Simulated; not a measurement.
# Sr2CuO3, HSE06: a self-consistent calculation at fixed positions

Program: an electronic-structure code (development build), plane waves with its own PAW datasets. The cell is strained, with displaced atoms. It was generated, and needn't be a real material.

## Input

Lengths are in Å, energies in eV and positions fractional. Keys for the starting density, mixing and convergence are left out.

```yaml
crystal:
  lattice:
    - [0.000137, 0.003081, 3.524163]
    - [-0.003633, -3.873192, -0.003458]
    - [6.371058, 1.940947, -1.760103]
  atoms:
    - { symbol: Sr, position: [0.363989, 0.850197, 0.701398] }
    - { symbol: Sr, position: [0.655304, 0.157412, 0.300742] }
    - { symbol: Cu, position: [0.987989, 0.512168, 0.999901] }
    - { symbol: O, position: [0.161922, 0.658924, 0.309256] }
    - { symbol: O, position: [0.818902, 0.332451, 0.68712] }
    - { symbol: O, position: [0.997929, 0.0055, 0.002551] }
kpoints:
  mp_grid: { grid: [2, 2, 1], shift: [0, 0, 0] }
magnetization:
  spin_polarized: false
scf:
  occupations: { method: methfessel_paxton, width: 0.0329 }
hamiltonian:
  pseudopotentials: { kind: paw }
  xc: hse06
basis:
  ecutwfc: 420
```

## Result

The hybrid ran on the mesh above. Its free energy and density were then corrected to a 5×5×3 mesh, by adding the change that a PBE run showed between the two meshes.

- Free energy: -15424.1338 eV per cell, -2570.6890 eV per atom (its zero depends on the PAW datasets)
- Valence electrons: 57
- k-points at the start of the run: 4
- Spin: not polarised

Electrons near each atom are the smooth valence density's integral over a sphere (radii in Å: Sr 1.40, Cu 1.40, O 0.95). The spheres may overlap, only waves up to 11 Å⁻¹ are summed, and the values aren't ionic charges.

| Atom | Electrons |
|---|---|
| Sr 1 | 8.13 |
| Sr 2 | 8.13 |
| Cu 3 | 19.12 |
| O 4 | 5.67 |
| O 5 | 5.67 |
| O 6 | 5.70 |

Long-wave Fourier components of the smooth valence density, as its integral over the cell times exp(-iG·r), in electrons:

| h k l | d, Å | Re | Im |
|---|---|---|---|
| 0 0 1 | 6.369 | 14.1 | -0.10 |
| 0 1 -1 | 3.708 | -9.60 | 0.90 |
| 0 1 0 | 3.704 | -9.22 | 0.71 |
| 1 0 0 | 3.397 | 18.3 | 1.90 |
| 1 0 -1 | 3.397 | 20.4 | 1.92 |
| 0 0 2 | 3.185 | 4.50 | -0.18 |
| 0 1 -2 | 2.864 | -9.41 | 1.22 |
| 0 1 1 | 2.859 | -9.37 | 1.45 |
| 1 0 1 | 2.712 | 17.3 | -0.08 |
| 1 0 -2 | 2.712 | 17.8 | 0.54 |
| 1 -1 0 | 2.609 | -25.3 | -1.85 |
| 1 1 -1 | 2.604 | -25.3 | -0.03 |
| 1 -1 1 | 2.415 | -3.97 | -1.78 |
| 1 -1 -1 | 2.413 | -4.08 | -1.73 |

This state isn't known to be the ground state.
